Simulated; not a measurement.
# RbHgF3, PBE: a self-consistent calculation at fixed positions

Program: an electronic-structure code (development build), plane waves with its own PAW datasets. The cell matches entry 1527534 of the Crystallography Open Database, at 1.006 times its volume per atom.

## Input

Lengths are in Å, energies in eV and positions fractional. Keys for the starting density, mixing and convergence are left out.

```yaml
crystal:
  lattice:
    - [4.47885, 0.0, 0.0]
    - [0.0, 4.47885, 0.0]
    - [0.0, 0.0, 4.47885]
  atoms:
    - { symbol: Rb, position: [0.0, 0.0, 0.0] }
    - { symbol: Hg, position: [0.5, 0.5, 0.5] }
    - { symbol: F, position: [0.0, 0.5, 0.5] }
    - { symbol: F, position: [0.5, 0.0, 0.5] }
    - { symbol: F, position: [0.5, 0.5, 0.0] }
kpoints:
  mp_grid: { grid: [4, 4, 4], shift: [0.5, 0.5, 0.5] }
magnetization:
  spin_polarized: false
scf:
  occupations: { method: fermi_dirac }
  lower_state_search: "off"
hamiltonian:
  pseudopotentials: { kind: paw }
  xc: pbe
basis:
  ecutwfc: 420
```

## Result

- Free energy: -19507.2267 eV per cell, -3901.4453 eV per atom (its zero depends on the PAW datasets)
- Energy extrapolated to zero smearing: -19507.2266 eV per cell
- Valence electrons: 50
- k-points at the start of the run: 4
- Spin: not polarised

Electrons near each atom are the smooth valence density's integral over a sphere (radii in Å: Rb 1.40, Hg 1.40, F 0.96). The spheres may overlap, only waves up to 11 Å⁻¹ are summed, and the values aren't ionic charges.

| Atom | Electrons |
|---|---|
| Rb 1 | 7.44 |
| Hg 2 | 18.51 |
| F 3 | 6.68 |
| F 4 | 6.68 |
| F 5 | 6.68 |

Long-wave Fourier components of the smooth valence density, as its integral over the cell times exp(-iG·r), in electrons:

| h k l | d, Å | Re | Im |
|---|---|---|---|
| 0 0 1 | 4.479 | -16.1 | 0.00 |
| 0 1 0 | 4.479 | -16.1 | 0.00 |
| 1 0 0 | 4.479 | -16.1 | 0.00 |
| 0 1 1 | 3.167 | 11.8 | 0.00 |
| 0 1 -1 | 3.167 | 11.8 | 0.00 |
| 1 0 1 | 3.167 | 11.8 | 0.00 |
| 1 0 -1 | 3.167 | 11.8 | 0.00 |
| 1 1 0 | 3.167 | 11.8 | 0.00 |
| 1 -1 0 | 3.167 | 11.8 | 0.00 |
| 1 1 1 | 2.586 | 7.47 | 0.00 |
| 1 1 -1 | 2.586 | 7.47 | 0.00 |
| 1 -1 1 | 2.586 | 7.47 | 0.00 |
| 1 -1 -1 | 2.586 | 7.47 | 0.00 |
| 0 0 2 | 2.239 | 25.2 | 0.00 |

This state isn't known to be the ground state.
